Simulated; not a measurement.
# F6VZn, LDA +U: a self-consistent calculation at fixed positions

Program: an electronic-structure code (development build), plane waves with its own PAW datasets. The cell is a known structure type with other elements put in, at an estimated volume. It was generated, and needn't be a real material.

## Input

Lengths are in Å, energies in eV and positions fractional. Keys for the starting density, mixing and convergence are left out.

```yaml
crystal:
  lattice:
    - [2.460897, 4.262393, 0.0]
    - [-2.460897, 4.262393, 0.0]
    - [0.0, -2.841595, 4.537327]
  atoms:
    - { symbol: F, position: [0.244, 0.624, 0.775] }
    - { symbol: F, position: [0.907, 0.244, 0.775] }
    - { symbol: F, position: [0.624, 0.907, 0.775] }
    - { symbol: F, position: [0.756, 0.376, 0.225] }
    - { symbol: F, position: [0.093, 0.756, 0.225] }
    - { symbol: F, position: [0.376, 0.093, 0.225] }
    - { symbol: V, position: [0.0, 0.0, 0.0] }
    - { symbol: Zn, position: [0.5, 0.5, 0.5] }
kpoints:
  mp_grid: { grid: [5, 5, 4], shift: [0.5, 0.5, 0.5] }
magnetization:
  spin_polarized: true
scf:
  occupations: { method: fermi_dirac }
hamiltonian:
  pseudopotentials: { kind: paw }
  xc: lda
  hubbard:
    projectors: all-electron-ortho-atomic
    sites: [{ species: V, l: d, u_eff: 5.79 }]
    double_counting: amf
basis:
  ecutwfc: 420
```

## Result

- Free energy: -10874.5204 eV per cell, -1359.3151 eV per atom (its zero depends on the PAW datasets)
- Energy extrapolated to zero smearing: -10874.5204 eV per cell
- Valence electrons: 67
- k-points at the start of the run: 50
- Spin: collinear
- Total spin moment of the cell: about 1.0 μB

Electrons near each atom are the smooth valence density's integral over a sphere (radii in Å: F 0.96, V 1.40, Zn 1.40). The spheres may overlap, only waves up to 11 Å⁻¹ are summed, and the values aren't ionic charges. The spin moments are the program's own, from other spheres that don't overlap.

| Atom | Electrons | Spin moment, μB |
|---|---|---|
| F 1 | 6.71 | 0.04 |
| F 2 | 6.70 | 0.03 |
| F 3 | 6.70 | 0.03 |
| F 4 | 6.71 | 0.04 |
| F 5 | 6.70 | 0.03 |
| F 6 | 6.70 | 0.03 |
| V 7 | 13.98 | 0.62 |
| Zn 8 | 11.39 | 0.01 |

Eigenvalues of the Hubbard occupation matrices (spin up; spin down):

- V 7 3d: 0.16 0.17 0.28 0.28 0.99; 0.15 0.20 0.20 0.30 0.30

Long-wave Fourier components of the smooth valence density, as its integral over the cell times exp(-iG·r), in electrons:

| h k l | d, Å | Re | Im |
|---|---|---|---|
| 0 0 1 | 4.537 | 6.20 | 0.00 |
| 1 0 0 | 4.068 | 2.11 | 0.00 |
| 0 1 0 | 4.068 | 2.06 | 0.00 |
| 1 1 -1 | 4.068 | 2.08 | 0.00 |
| 1 0 -1 | 3.612 | 21.3 | 0.00 |
| 0 1 -1 | 3.612 | 21.3 | 0.00 |
| 1 1 0 | 3.612 | 21.3 | 0.00 |
| 0 1 1 | 2.659 | 12.9 | 0.00 |
| 1 0 1 | 2.659 | 13.0 | 0.00 |
| 1 1 -2 | 2.659 | 12.9 | 0.00 |
| 1 -1 0 | 2.461 | 0.53 | 0.00 |
| 2 1 -1 | 2.461 | 0.51 | 0.00 |
| 1 2 -1 | 2.461 | 0.48 | 0.00 |
| 0 1 -2 | 2.294 | -1.22 | 0.00 |

This state isn't known to be the ground state.
